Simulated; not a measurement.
# Tl2S4Cr2, RPBE: a self-consistent calculation at fixed positions

Program: an electronic-structure code (development build), plane waves with its own PAW datasets. The cell is strained, with displaced atoms. It was generated, and needn't be a real material.

## Input

Lengths are in Å, energies in eV and positions fractional. Keys for the starting density, mixing and convergence are left out.

```yaml
crystal:
  lattice:
    - [5.420299, 3.047032, -0.012176]
    - [-1.79496, 3.026583, 0.013019]
    - [-1.82688, 1.021475, 7.332124]
  atoms:
    - { symbol: Tl, position: [0.08893, 0.708517, 0.498934] }
    - { symbol: Tl, position: [0.560979, 0.293432, 0.476557] }
    - { symbol: S, position: [0.207691, 0.46106, 0.160816] }
    - { symbol: S, position: [0.688535, 0.969629, 0.152763] }
    - { symbol: Cr, position: [0.009124, 0.979021, 0.026342] }
    - { symbol: Cr, position: [0.496885, 0.469317, 0.030426] }
    - { symbol: S, position: [0.299631, 0.083719, 0.832645] }
    - { symbol: S, position: [0.832398, 0.485802, 0.831503] }
kpoints:
  mp_grid: { grid: [3, 5, 3], shift: [0.0, 0.0, 0.5] }
magnetization:
  spin_polarized: false
scf:
  occupations: { method: methfessel_paxton, width: 0.1539 }
  lower_state_search: "off"
hamiltonian:
  pseudopotentials: { kind: paw }
  xc: rpbe
basis:
  ecutwfc: 420
```

## Result

- Free energy: -33305.8972 eV per cell, -4163.2372 eV per atom (its zero depends on the PAW datasets)
- Energy extrapolated to zero smearing: -33305.8969 eV per cell
- Valence electrons: 78
- k-points at the start of the run: 23
- Spin: not polarised

Electrons near each atom are the smooth valence density's integral over a sphere (radii in Å: Tl 1.40, S 1.32, Cr 1.40). The spheres may overlap, only waves up to 11 Å⁻¹ are summed, and the values aren't ionic charges.

| Atom | Electrons |
|---|---|
| Tl 1 | 11.20 |
| Tl 2 | 11.21 |
| S 3 | 5.62 |
| S 4 | 5.59 |
| Cr 5 | 13.73 |
| Cr 6 | 13.79 |
| S 7 | 5.31 |
| S 8 | 5.31 |

Long-wave Fourier components of the smooth valence density, as its integral over the cell times exp(-iG·r), in electrons:

| h k l | d, Å | Re | Im |
|---|---|---|---|
| 0 0 1 | 7.323 | 13.6 | -5.88 |
| 1 0 0 | 6.152 | -0.52 | -3.27 |
| 1 0 -1 | 5.084 | 0.40 | -2.17 |
| 1 0 1 | 4.409 | 1.11 | 3.09 |
| 0 0 2 | 3.662 | 29.5 | -5.22 |
| 0 1 1 | 3.426 | 4.50 | -1.50 |
| 0 1 0 | 3.415 | -4.38 | -2.69 |
| 1 0 -2 | 3.366 | 0.37 | -1.06 |
| 2 0 0 | 3.076 | 19.2 | -11.4 |
| 1 -1 -1 | 3.066 | 16.4 | 12.6 |
| 1 1 0 | 3.001 | 19.0 | 15.2 |
| 2 0 -1 | 2.994 | 13.2 | 14.0 |
| 1 -1 0 | 2.970 | 11.1 | -14.4 |
| 1 0 2 | 2.965 | -1.05 | -2.05 |

This state isn't known to be the ground state.
